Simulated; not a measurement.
# Pd3Lu4, PBEsol: a self-consistent calculation at fixed positions

Program: an electronic-structure code (development build), plane waves with its own PAW datasets. The cell is a crystal's, with a point defect. It was generated, and needn't be a real material.

## Input

Lengths are in Å, energies in eV and positions fractional. Keys for the starting density, mixing and convergence are left out.

```yaml
crystal:
  lattice:
    - [3.47684, 0.016444, -3.469555]
    - [-0.000588, 6.934838, -0.033477]
    - [3.468824, -0.017033, 3.461539]
  atoms:
    - { symbol: Pd, position: [0.063993, 0.278008, 0.51684] }
    - { symbol: Pd, position: [0.994062, 0.772227, 0.484336] }
    - { symbol: Pd, position: [0.536575, 0.274085, 0.041796] }
    - { symbol: Lu, position: [0.994218, 0.987574, 0.976652] }
    - { symbol: Lu, position: [0.001371, 0.493364, 0.031084] }
    - { symbol: Lu, position: [0.484087, 0.019144, 0.506944] }
    - { symbol: Lu, position: [0.534194, 0.500873, 0.457919] }
kpoints:
  mp_grid: { grid: [4, 3, 4], shift: [0.5, 0.5, 0.5] }
magnetization:
  spin_polarized: false
scf:
  occupations: { method: fermi_dirac }
  lower_state_search: "off"
hamiltonian:
  pseudopotentials: { kind: paw }
  xc: pbesol
basis:
  ecutwfc: 420
```

## Result

- Free energy: -79169.7576 eV per cell, -11309.9654 eV per atom (its zero depends on the PAW datasets)
- Energy extrapolated to zero smearing: -79169.6450 eV per cell
- Valence electrons: 154
- k-points at the start of the run: 24
- Spin: not polarised

Electrons near each atom are the smooth valence density's integral over a sphere (radii in Å: Pd 1.40, Lu 1.40). The spheres may overlap, only waves up to 11 Å⁻¹ are summed, and the values aren't ionic charges.

| Atom | Electrons |
|---|---|
| Pd 1 | 17.34 |
| Pd 2 | 17.31 |
| Pd 3 | 17.39 |
| Lu 4 | 22.81 |
| Lu 5 | 22.91 |
| Lu 6 | 22.85 |
| Lu 7 | 22.95 |

Long-wave Fourier components of the smooth valence density, as its integral over the cell times exp(-iG·r), in electrons:

| h k l | d, Å | Re | Im |
|---|---|---|---|
| 0 1 0 | 6.935 | -3.33 | -18.0 |
| 1 0 0 | 4.912 | 15.0 | 1.09 |
| 0 0 1 | 4.900 | -15.5 | -9.51 |
| 1 1 0 | 4.021 | -1.61 | 12.9 |
| 0 1 -1 | 4.015 | -0.93 | -23.3 |
| 1 -1 0 | 3.995 | 4.59 | -22.3 |
| 0 1 1 | 3.989 | -3.00 | 2.36 |
| 1 0 1 | 3.473 | 37.8 | 12.3 |
| 0 2 0 | 3.467 | 36.3 | 11.7 |
| 1 0 -1 | 3.465 | 33.0 | -0.33 |
| 1 1 -1 | 3.112 | 6.92 | 14.8 |
| 1 -1 1 | 3.105 | -11.1 | -2.79 |
| 1 1 1 | 3.105 | 14.4 | 12.2 |
| 1 -1 -1 | 3.088 | 0.99 | -4.88 |

This state isn't known to be the ground state.
